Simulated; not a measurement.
# OsO, PBE: a self-consistent calculation at fixed positions

Program: an electronic-structure code (development build), plane waves with its own PAW datasets. The cell is a known structure type with other elements put in, then strained and with its atoms displaced. It was generated, and needn't be a real material.

## Input

Lengths are in Å, energies in eV and positions fractional. Keys for the starting density, mixing and convergence are left out.

```yaml
crystal:
  lattice:
    - [-0.051001, 2.236409, 2.247551]
    - [2.306451, -0.041165, 2.237716]
    - [2.252604, 2.172728, 0.012681]
  atoms:
    - { symbol: Os, position: [0.010097, 0.993558, 0.006616] }
    - { symbol: O, position: [0.507401, 0.514165, 0.505185] }
kpoints:
  mp_grid: { grid: [7, 7, 7], shift: [0.5, 0.0, 0.5] }
magnetization:
  spin_polarized: false
scf:
  occupations: { method: fermi_dirac }
  lower_state_search: "off"
hamiltonian:
  pseudopotentials: { kind: paw }
  xc: pbe
basis:
  ecutwfc: 420
```

## Result

- Free energy: -11946.9335 eV per cell, -5973.4667 eV per atom (its zero depends on the PAW datasets)
- Energy extrapolated to zero smearing: -11946.8759 eV per cell
- Valence electrons: 22
- k-points at the start of the run: 172
- Spin: not polarised

Electrons near each atom are the smooth valence density's integral over a sphere (radii in Å: Os 1.40, O 0.95). The spheres may overlap, only waves up to 11 Å⁻¹ are summed, and the values aren't ionic charges.

| Atom | Electrons |
|---|---|
| Os 1 | 14.64 |
| O 2 | 5.64 |

Long-wave Fourier components of the smooth valence density, as its integral over the cell times exp(-iG·r), in electrons:

| h k l | d, Å | Re | Im |
|---|---|---|---|
| 1 0 0 | 2.651 | 3.94 | -0.32 |
| 0 1 0 | 2.635 | 3.91 | 0.68 |
| 1 1 1 | 2.573 | 3.78 | 0.17 |
| 0 0 1 | 2.553 | 3.68 | -0.19 |
| 0 1 1 | 2.303 | 9.92 | -0.42 |
| 1 1 0 | 2.236 | 9.56 | -0.59 |
| 1 0 1 | 2.223 | 9.49 | -0.92 |
| 1 -1 0 | 1.638 | 5.51 | -0.26 |
| 1 2 1 | 1.606 | 5.20 | -0.60 |
| 1 0 -1 | 1.603 | 5.25 | -0.10 |
| 2 1 1 | 1.585 | 5.06 | -0.83 |
| 0 1 -1 | 1.569 | 4.99 | 0.14 |
| 1 1 2 | 1.564 | 4.87 | -0.71 |
| 1 -1 -1 | 1.399 | 0.51 | -0.23 |

This state isn't known to be the ground state.
